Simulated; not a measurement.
# Cl4Bi2Fe2S2, a composed functional: a self-consistent calculation at fixed positions

Program: an electronic-structure code (development build), plane waves with its own PAW datasets. The cell is a known structure type with other elements put in, then strained and with its atoms displaced. It was generated, and needn't be a real material.

## Input

Lengths are in Å, energies in eV and positions fractional. Keys for the starting density, mixing and convergence are left out.

```yaml
crystal:
  lattice:
    - [3.668702, -0.045269, -0.064581]
    - [1.912509, -6.542005, -0.194316]
    - [0.143505, -0.208535, -8.648748]
  atoms:
    - { symbol: Cl, position: [0.337188, 0.311761, 0.441958] }
    - { symbol: Cl, position: [0.660091, 0.687263, 0.935117] }
    - { symbol: Cl, position: [0.64641, 0.690699, 0.560316] }
    - { symbol: Cl, position: [0.352736, 0.308291, 0.065075] }
    - { symbol: Bi, position: [0.294543, 0.416781, 0.751293] }
    - { symbol: Bi, position: [0.706069, 0.585038, 0.246638] }
    - { symbol: Fe, position: [0.988591, 0.010846, 0.49801] }
    - { symbol: Fe, position: [6.8e-05, 0.001176, 0.003274] }
    - { symbol: S, position: [0.92197, 0.157867, 0.751354] }
    - { symbol: S, position: [0.080108, 0.837091, 0.248588] }
kpoints:
  mp_grid: { grid: [5, 3, 2], shift: [0.0, 0.5, 0.0] }
magnetization:
  spin_polarized: false
scf:
  occupations: { method: fermi_dirac }
  lower_state_search: "off"
hamiltonian:
  pseudopotentials: { kind: paw }
  xc: { exchange: r2scan, correlation: pbe }
basis:
  ecutwfc: 500
```

## Result

- Free energy: -39936.5568 eV per cell, -3993.6557 eV per atom (its zero depends on the PAW datasets)
- Energy extrapolated to zero smearing: -39936.3922 eV per cell
- Valence electrons: 102
- k-points at the start of the run: 16
- Spin: not polarised

Electrons near each atom are the smooth valence density's integral over a sphere (radii in Å: Cl 1.28, Bi 1.40, Fe 1.40, S 1.32). The spheres may overlap, only waves up to 11 Å⁻¹ are summed, and the values aren't ionic charges.

| Atom | Electrons |
|---|---|
| Cl 1 | 6.28 |
| Cl 2 | 6.26 |
| Cl 3 | 6.26 |
| Cl 4 | 6.26 |
| Bi 5 | 12.75 |
| Bi 6 | 12.78 |
| Fe 7 | 15.12 |
| Fe 8 | 15.26 |
| S 9 | 5.57 |
| S 10 | 5.60 |

Long-wave Fourier components of the smooth valence density, as its integral over the cell times exp(-iG·r), in electrons:

| h k l | d, Å | Re | Im |
|---|---|---|---|
| 0 0 1 | 8.637 | 0.32 | -0.42 |
| 0 1 0 | 6.512 | 3.97 | -0.92 |
| 0 1 1 | 5.325 | 11.5 | 0.41 |
| 0 1 -1 | 5.083 | -11.5 | 1.33 |
| 0 0 2 | 4.319 | 11.8 | -0.62 |
| 0 1 2 | 3.682 | 32.9 | -1.27 |
| 1 1 0 | 3.551 | 16.7 | -0.06 |
| 0 1 -2 | 3.522 | 32.4 | -1.06 |
| 1 0 0 | 3.508 | 16.0 | 0.82 |
| 1 1 1 | 3.338 | -8.61 | -0.20 |
| 1 0 1 | 3.272 | 8.65 | -0.82 |
| 0 2 0 | 3.256 | 18.3 | -2.07 |
| 1 1 -1 | 3.233 | 8.64 | 0.27 |
| 1 0 -1 | 3.229 | -8.49 | 0.09 |

This state isn't known to be the ground state.
